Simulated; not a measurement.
# TmSe, revPBE: a self-consistent calculation at fixed positions

Program: an electronic-structure code (development build), plane waves with its own PAW datasets. The cell is a slab in vacuum. It was generated, and needn't be a real material.

## Input

Lengths are in Å, energies in eV and positions fractional. Keys for the starting density, mixing and convergence are left out.

```yaml
crystal:
  lattice:
    - [4.060558, 0.0, 0.0]
    - [2.05994, -3.517993, 0.0]
    - [0.0, 0.0, 18.81169527]
  atoms:
    - { symbol: Tm, position: [0.542381, 0.660082, 0.45184657] }
    - { symbol: Se, position: [0.206805, 0.182053, 0.54815343] }
kpoints:
  mp_grid: { grid: [5, 5, 1], shift: [0.5, 0.0, 0.0] }
magnetization:
  spin_polarized: false
scf:
  occupations: { method: fermi_dirac }
  lower_state_search: "off"
hamiltonian:
  pseudopotentials: { kind: paw }
  xc: revpbe
efield:
  axis: 3
  dipole_correction: true
  amplitude: -0.097
basis:
  ecutwfc: 420
```

## Result

- Free energy: -18394.4798 eV per cell, -9197.2399 eV per atom (its zero depends on the PAW datasets)
- Energy extrapolated to zero smearing: -18394.2781 eV per cell
- Valence electrons: 39
- k-points at the start of the run: 13
- Spin: not polarised

Electrons near each atom are the smooth valence density's integral over a sphere (radii in Å: Tm 1.40, Se 1.40). The spheres may overlap, only waves up to 11 Å⁻¹ are summed, and the values aren't ionic charges.

| Atom | Electrons |
|---|---|
| Tm 1 | 20.83 |
| Se 2 | 14.92 |

Long-wave Fourier components of the smooth valence density, as the integral over the cell of the density times exp(-iG·r), in electrons:

| h k l | d, Å | Re | Im |
|---|---|---|---|
| 0 0 1 | 18.812 | -36.8 | -1.96 |
| 0 0 2 | 9.406 | 30.6 | 3.56 |
| 0 0 3 | 6.271 | -21.7 | -4.66 |
| 0 0 4 | 4.703 | 11.7 | 5.24 |
| 0 0 5 | 3.762 | -1.98 | -5.33 |
| 1 1 0 | 3.530 | -4.16 | -24.1 |
| 0 1 0 | 3.518 | -4.18 | 3.48 |
| 1 0 0 | 3.504 | -13.3 | -7.03 |
| 1 1 1 | 3.469 | 1.33 | 18.7 |
| 1 1 -1 | 3.469 | 6.53 | 27.0 |
| 0 1 1 | 3.458 | 11.4 | 0.84 |
| 0 1 -1 | 3.458 | -3.45 | -7.48 |
| 1 0 1 | 3.445 | 17.2 | 12.4 |
| 1 0 -1 | 3.445 | 7.89 | 0.86 |

This state isn't known to be the ground state. Spin polarisation was switched off, and a magnetic state may lie much lower.
